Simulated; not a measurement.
# Li11F12, r2SCAN: a self-consistent calculation at fixed positions

Program: an electronic-structure code (development build), plane waves with its own PAW datasets. The cell is a crystal's, with a point defect. It was generated, and needn't be a real material.

## Input

Lengths are in Å, energies in eV and positions fractional. Keys for the starting density, mixing and convergence are left out.

```yaml
crystal:
  lattice:
    - [0.0, 4.06877211, 4.06877211]
    - [4.06877211, 0.0, 4.06877211]
    - [6.10315817, 6.10315817, 0.0]
  atoms:
    - { symbol: Li, position: [0.0, 0.0, 0.333333333] }
    - { symbol: Li, position: [0.0, 0.0, 0.666666667] }
    - { symbol: Li, position: [0.0, 0.5, 0.0] }
    - { symbol: Li, position: [0.0, 0.5, 0.333333333] }
    - { symbol: Li, position: [0.0, 0.5, 0.666666667] }
    - { symbol: Li, position: [0.5, 0.0, 0.0] }
    - { symbol: Li, position: [0.5, 0.0, 0.333333333] }
    - { symbol: Li, position: [0.5, 0.0, 0.666666667] }
    - { symbol: Li, position: [0.5, 0.5, 0.0] }
    - { symbol: Li, position: [0.5, 0.5, 0.333333333] }
    - { symbol: Li, position: [0.5, 0.5, 0.666666667] }
    - { symbol: F, position: [0.25, 0.25, 0.166666667] }
    - { symbol: F, position: [0.25, 0.25, 0.5] }
    - { symbol: F, position: [0.25, 0.25, 0.833333333], spin: 0.1667 }
    - { symbol: F, position: [0.25, 0.75, 0.166666667], spin: 0.1667 }
    - { symbol: F, position: [0.25, 0.75, 0.5] }
    - { symbol: F, position: [0.25, 0.75, 0.833333333], spin: 0.1667 }
    - { symbol: F, position: [0.75, 0.25, 0.166666667], spin: 0.1667 }
    - { symbol: F, position: [0.75, 0.25, 0.5] }
    - { symbol: F, position: [0.75, 0.25, 0.833333333], spin: 0.1667 }
    - { symbol: F, position: [0.75, 0.75, 0.166666667], spin: 0.1667 }
    - { symbol: F, position: [0.75, 0.75, 0.5] }
    - { symbol: F, position: [0.75, 0.75, 0.833333333] }
kpoints:
  mp_grid: { grid: [4, 4, 3], shift: [0.0, 0.0, 0.0] }
magnetization:
  spin_polarized: true
scf:
  occupations: { method: gaussian, width: 0.0121 }
hamiltonian:
  pseudopotentials: { kind: paw }
  xc: r2scan
basis:
  ecutwfc: 500
```

## Result

- Free energy: -12007.1322 eV per cell, -522.0492 eV per atom (its zero depends on the PAW datasets)
- Energy extrapolated to zero smearing: -12007.1316 eV per cell
- Valence electrons: 117
- k-points at the start of the run: 17
- Spin: collinear
- Total spin moment of the cell: about 1.0 μB

Electrons near each atom are the smooth valence density's integral over a sphere (radii in Å: Li 1.40, F 0.96). The spheres may overlap, only waves up to 11 Å⁻¹ are summed, and the values aren't ionic charges. The spin moments are the program's own, from other spheres that don't overlap.

| Atom | Electrons | Spin moment, μB |
|---|---|---|
| Li 1 | 3.45 | 0.00 |
| Li 2 | 3.45 | 0.00 |
| Li 3 | 3.43 | 0.00 |
| Li 4 | 3.45 | 0.00 |
| Li 5 | 3.45 | 0.00 |
| Li 6 | 3.43 | 0.00 |
| Li 7 | 3.45 | 0.00 |
| Li 8 | 3.45 | 0.00 |
| Li 9 | 3.43 | 0.00 |
| Li 10 | 3.46 | 0.00 |
| Li 11 | 3.46 | 0.00 |
| F 12 | 6.77 | 0.02 |
| F 13 | 6.77 | 0.01 |
| F 14 | 6.70 | 0.15 |
| F 15 | 6.70 | 0.15 |
| F 16 | 6.77 | 0.01 |
| F 17 | 6.70 | 0.15 |
| F 18 | 6.70 | 0.15 |
| F 19 | 6.77 | 0.01 |
| F 20 | 6.70 | 0.15 |
| F 21 | 6.70 | 0.15 |
| F 22 | 6.77 | 0.01 |
| F 23 | 6.77 | 0.02 |

Long-wave Fourier components of the smooth valence density, as its integral over the cell times exp(-iG·r), in electrons:

| h k l | d, Å | Re | Im |
|---|---|---|---|
| 0 0 1 | 7.047 | -2.57 | 0.00 |
| 1 1 1 | 4.983 | -2.30 | 0.00 |
| 0 1 1 | 4.698 | -2.28 | 0.00 |
| 1 0 1 | 4.698 | -2.28 | 0.00 |
| 0 1 0 | 4.698 | -2.23 | 0.00 |
| 1 0 0 | 4.698 | -2.23 | 0.00 |
| 1 1 2 | 4.069 | -2.08 | 0.00 |
| 1 1 0 | 4.069 | -2.18 | 0.00 |
| 0 0 2 | 3.524 | -1.88 | 0.00 |
| 0 1 2 | 3.418 | -2.01 | 0.00 |
| 1 0 2 | 3.418 | -2.01 | 0.00 |
| 0 1 -1 | 3.418 | -1.89 | 0.00 |
| 1 0 -1 | 3.418 | -1.89 | 0.00 |
| 1 1 3 | 2.877 | -1.72 | 0.00 |

This state isn't known to be the ground state.
